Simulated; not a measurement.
# Ho4Zn11, a composed functional: a self-consistent calculation at fixed positions

Program: an electronic-structure code (development build), plane waves with its own PAW datasets. The cell is a crystal's, with a point defect. It was generated, and needn't be a real material.

## Input

Lengths are in Å, energies in eV and positions fractional. Keys for the starting density, mixing and convergence are left out.

```yaml
crystal:
  lattice:
    - [6.704308, -0.02558, 0.026474]
    - [-0.016674, 4.354018, -0.0041]
    - [0.039922, -0.009484, 10.08035]
  atoms:
    - { symbol: Ho, position: [0.258283, 0.309736, 0.322191] }
    - { symbol: Ho, position: [0.207173, 0.751528, 0.844542] }
    - { symbol: Ho, position: [0.796251, 0.24229, 0.166638] }
    - { symbol: Ho, position: [0.78661, 0.743115, 0.679977] }
    - { symbol: Zn, position: [0.928166, 0.268816, 0.870114] }
    - { symbol: Zn, position: [0.574827, 0.769702, 0.358165] }
    - { symbol: Zn, position: [0.430274, 0.245376, 0.650409] }
    - { symbol: Zn, position: [0.099153, 0.759612, 0.152448] }
    - { symbol: Zn, position: [0.195208, 0.257184, 0.020831] }
    - { symbol: Zn, position: [0.303437, 0.750949, 0.565527] }
    - { symbol: Zn, position: [0.805572, 0.744033, 0.958253] }
    - { symbol: Zn, position: [0.524453, 0.283116, 0.925907] }
    - { symbol: Zn, position: [0.946175, 0.703634, 0.403939] }
    - { symbol: Zn, position: [0.009965, 0.248976, 0.596608] }
    - { symbol: Zn, position: [0.501322, 0.66226, 0.125331] }
kpoints:
  mp_grid: { grid: [3, 4, 2], shift: [0.5, 0.5, 0.5] }
magnetization:
  spin_polarized: false
scf:
  occupations: { method: fermi_dirac }
hamiltonian:
  pseudopotentials: { kind: paw }
  xc: { exchange: r2scan, correlation: pbe }
basis:
  ecutwfc: 500
```

## Result

- Free energy: -81881.6859 eV per cell, -5458.7791 eV per atom (its zero depends on the PAW datasets)
- Energy extrapolated to zero smearing: -81880.8840 eV per cell
- Valence electrons: 216
- k-points at the start of the run: 12
- Spin: not polarised

Electrons near each atom are the smooth valence density's integral over a sphere (radii in Å: Ho 1.40, Zn 1.40). The spheres may overlap, only waves up to 11 Å⁻¹ are summed, and the values aren't ionic charges.

| Atom | Electrons |
|---|---|
| Ho 1 | 18.89 |
| Ho 2 | 18.97 |
| Ho 3 | 18.93 |
| Ho 4 | 18.92 |
| Zn 5 | 11.59 |
| Zn 6 | 11.27 |
| Zn 7 | 11.19 |
| Zn 8 | 11.43 |
| Zn 9 | 11.58 |
| Zn 10 | 11.31 |
| Zn 11 | 11.51 |
| Zn 12 | 11.29 |
| Zn 13 | 11.24 |
| Zn 14 | 11.21 |
| Zn 15 | 11.39 |

Long-wave Fourier components of the smooth valence density, as its integral over the cell times exp(-iG·r), in electrons:

| h k l | d, Å | Re | Im |
|---|---|---|---|
| 0 0 1 | 10.080 | 16.0 | 1.88 |
| 1 0 0 | 6.704 | 16.2 | -7.60 |
| 1 0 1 | 5.603 | 1.59 | 12.5 |
| 1 0 -1 | 5.562 | 5.43 | 0.84 |
| 0 0 2 | 5.040 | -7.00 | -4.98 |
| 0 1 0 | 4.354 | -15.8 | 9.49 |
| 1 0 2 | 4.044 | 16.5 | -2.83 |
| 1 0 -2 | 4.013 | -15.5 | -7.60 |
| 0 1 -1 | 4.000 | 9.11 | -18.7 |
| 0 1 1 | 3.994 | -13.1 | -5.78 |
| 1 -1 0 | 3.664 | 12.0 | 3.40 |
| 1 1 0 | 3.639 | -6.67 | 4.31 |
| 1 -1 1 | 3.450 | 6.59 | -9.12 |
| 1 -1 -1 | 3.437 | -26.0 | -1.15 |

This state isn't known to be the ground state.
